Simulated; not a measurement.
# K4Ga2As4, a composed functional: a self-consistent calculation at fixed positions

Program: an electronic-structure code (development build), plane waves with its own PAW datasets. The cell is a known structure type with other elements put in, at an estimated volume. It was generated, and needn't be a real material.

## Input

Lengths are in Å, energies in eV and positions fractional. Keys for the starting density, mixing and convergence are left out.

```yaml
crystal:
  lattice:
    - [0.0, 0.0, 6.632479]
    - [6.731743, -3.559336, 3.31624]
    - [6.731743, 3.559336, -3.31624]
  atoms:
    - { symbol: K, position: [0.337, 0.0186, 0.6926] }
    - { symbol: K, position: [0.663, 0.9814, 0.3074] }
    - { symbol: K, position: [0.163, 0.6926, 0.0186] }
    - { symbol: K, position: [0.837, 0.3074, 0.9814] }
    - { symbol: Ga, position: [0.25, 0.5, 0.5] }
    - { symbol: Ga, position: [0.75, 0.5, 0.5] }
    - { symbol: As, position: [0.3269, 0.7761, 0.4299] }
    - { symbol: As, position: [0.6731, 0.2239, 0.5701] }
    - { symbol: As, position: [0.1731, 0.4299, 0.7761] }
    - { symbol: As, position: [0.8269, 0.5701, 0.2239] }
kpoints:
  mp_grid: { grid: [2, 2, 2], shift: [0, 0, 0] }
magnetization:
  spin_polarized: false
scf:
  occupations: { method: fermi_dirac }
hamiltonian:
  pseudopotentials: { kind: paw }
  xc:
    exchange: pbe
    correlation: pbe
    exx: [{ coeff: 0.16, omega: 0.61 }, { coeff: 0.12 }]
basis:
  ecutwfc: 420
```

## Result

The hybrid ran on the mesh above. Its free energy and density were then corrected to a 4×3×3 mesh, by adding the change that a PBE run showed between the two meshes.

- Free energy: -33151.3409 eV per cell, -3315.1341 eV per atom (its zero depends on the PAW datasets)
- Valence electrons: 122
- k-points at the start of the run: 5
- Spin: not polarised

Electrons near each atom are the smooth valence density's integral over a sphere (radii in Å: K 1.40, Ga 1.40, As 1.40). The spheres may overlap, only waves up to 11 Å⁻¹ are summed, and the values aren't ionic charges.

| Atom | Electrons |
|---|---|
| K 1 | 7.81 |
| K 2 | 7.81 |
| K 3 | 7.81 |
| K 4 | 7.81 |
| Ga 5 | 12.14 |
| Ga 6 | 12.14 |
| As 7 | 14.01 |
| As 8 | 14.01 |
| As 9 | 14.01 |
| As 10 | 14.01 |

Long-wave Fourier components of the smooth valence density, as its integral over the cell times exp(-iG·r), in electrons:

| h k l | d, Å | Re | Im |
|---|---|---|---|
| 0 1 1 | 6.732 | 31.4 | 0.00 |
| 0 0 1 | 6.293 | -34.0 | 0.00 |
| 0 1 0 | 6.293 | -34.0 | 0.00 |
| 1 0 -2 | 3.937 | -19.7 | 0.00 |
| 1 1 1 | 3.937 | -19.7 | 0.00 |
| 1 2 0 | 3.937 | 19.7 | 0.00 |
| 1 -1 -1 | 3.937 | 19.7 | 0.00 |
| 0 1 2 | 3.796 | -23.7 | 0.00 |
| 0 2 1 | 3.796 | -23.7 | 0.00 |
| 0 1 -1 | 3.559 | -16.4 | 0.00 |
| 0 2 2 | 3.366 | -37.1 | 0.00 |
| 2 1 -1 | 3.316 | 46.0 | 0.00 |
| 0 0 2 | 3.147 | 14.4 | 0.00 |
| 0 2 0 | 3.147 | 14.4 | 0.00 |

This state isn't known to be the ground state.
